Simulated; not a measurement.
# Co4N2Sc3GeB, r2SCAN: a self-consistent calculation at fixed positions

Program: an electronic-structure code (development build), plane waves with its own PAW datasets. The cell is a stack of two films. It was generated, and needn't be a real material.

## Input

Lengths are in Å, energies in eV and positions fractional. Keys for the starting density, mixing and convergence are left out.

```yaml
crystal:
  lattice:
    - [4.552686, -0.01269, 0.013246]
    - [0.013068, -4.565924, 0.009116]
    - [0.023387, -0.015629, 8.057821]
  atoms:
    - { symbol: Co, position: [0.397032, 0.416971, 0.27792] }
    - { symbol: Co, position: [0.837933, 0.304996, 0.084146] }
    - { symbol: Co, position: [0.850999, 0.784052, 0.28129] }
    - { symbol: Co, position: [0.334907, 0.928313, 0.096373] }
    - { symbol: "N", position: [0.11626, 0.132668, 0.290508] }
    - { symbol: "N", position: [0.586423, 0.608584, 0.093082] }
    - { symbol: Sc, position: [0.708893, 0.10994, 0.550733] }
    - { symbol: Sc, position: [0.699077, 0.602287, 0.84808] }
    - { symbol: Sc, position: [0.218507, 0.128287, 0.848051] }
    - { symbol: Ge, position: [0.212496, 0.591021, 0.572519] }
    - { symbol: B, position: [0.69299, 0.106366, 0.850888] }
kpoints:
  mp_grid: { grid: [4, 4, 3], shift: [0.0, 0.5, 0.0] }
magnetization:
  spin_polarized: false
scf:
  occupations: { method: methfessel_paxton, width: 0.0362 }
  lower_state_search: "off"
hamiltonian:
  pseudopotentials: { kind: paw }
  xc: r2scan
basis:
  ecutwfc: 500
```

## Result

- Free energy: -32174.6060 eV per cell, -2924.9642 eV per atom (its zero depends on the PAW datasets)
- Energy extrapolated to zero smearing: -32174.6060 eV per cell
- Valence electrons: 128
- k-points at the start of the run: 24
- Spin: not polarised

Electrons near each atom are the smooth valence density's integral over a sphere (radii in Å: Co 1.39, N 1.02, Sc 1.40, Ge 1.40, B 1.15). The spheres may overlap, only waves up to 11 Å⁻¹ are summed, and the values aren't ionic charges.

| Atom | Electrons |
|---|---|
| Co 1 | 17.06 |
| Co 2 | 17.13 |
| Co 3 | 16.52 |
| Co 4 | 16.99 |
| N 5 | 4.72 |
| N 6 | 5.06 |
| Sc 7 | 9.37 |
| Sc 8 | 9.96 |
| Sc 9 | 9.91 |
| Ge 10 | 12.76 |
| B 11 | 2.94 |

Long-wave Fourier components of the smooth valence density, as its integral over the cell times exp(-iG·r), in electrons:

| h k l | d, Å | Re | Im |
|---|---|---|---|
| 0 0 1 | 8.058 | 16.0 | -29.0 |
| 0 1 0 | 4.566 | -4.34 | -2.24 |
| 1 0 0 | 4.553 | -4.42 | 0.71 |
| 0 0 2 | 4.029 | -9.07 | -13.8 |
| 0 1 1 | 3.979 | 10.7 | -5.37 |
| 1 0 1 | 3.974 | -2.64 | 7.20 |
| 0 1 -1 | 3.966 | 5.25 | -8.99 |
| 1 0 -1 | 3.954 | -5.68 | 4.30 |
| 1 1 0 | 3.233 | 5.39 | -3.06 |
| 1 -1 0 | 3.215 | 5.15 | -3.21 |
| 0 1 2 | 3.027 | 4.20 | -7.70 |
| 1 0 2 | 3.026 | -3.70 | 1.96 |
| 0 1 -2 | 3.015 | 6.52 | -3.74 |
| 1 0 -2 | 3.008 | 5.34 | -0.91 |

This state isn't known to be the ground state.
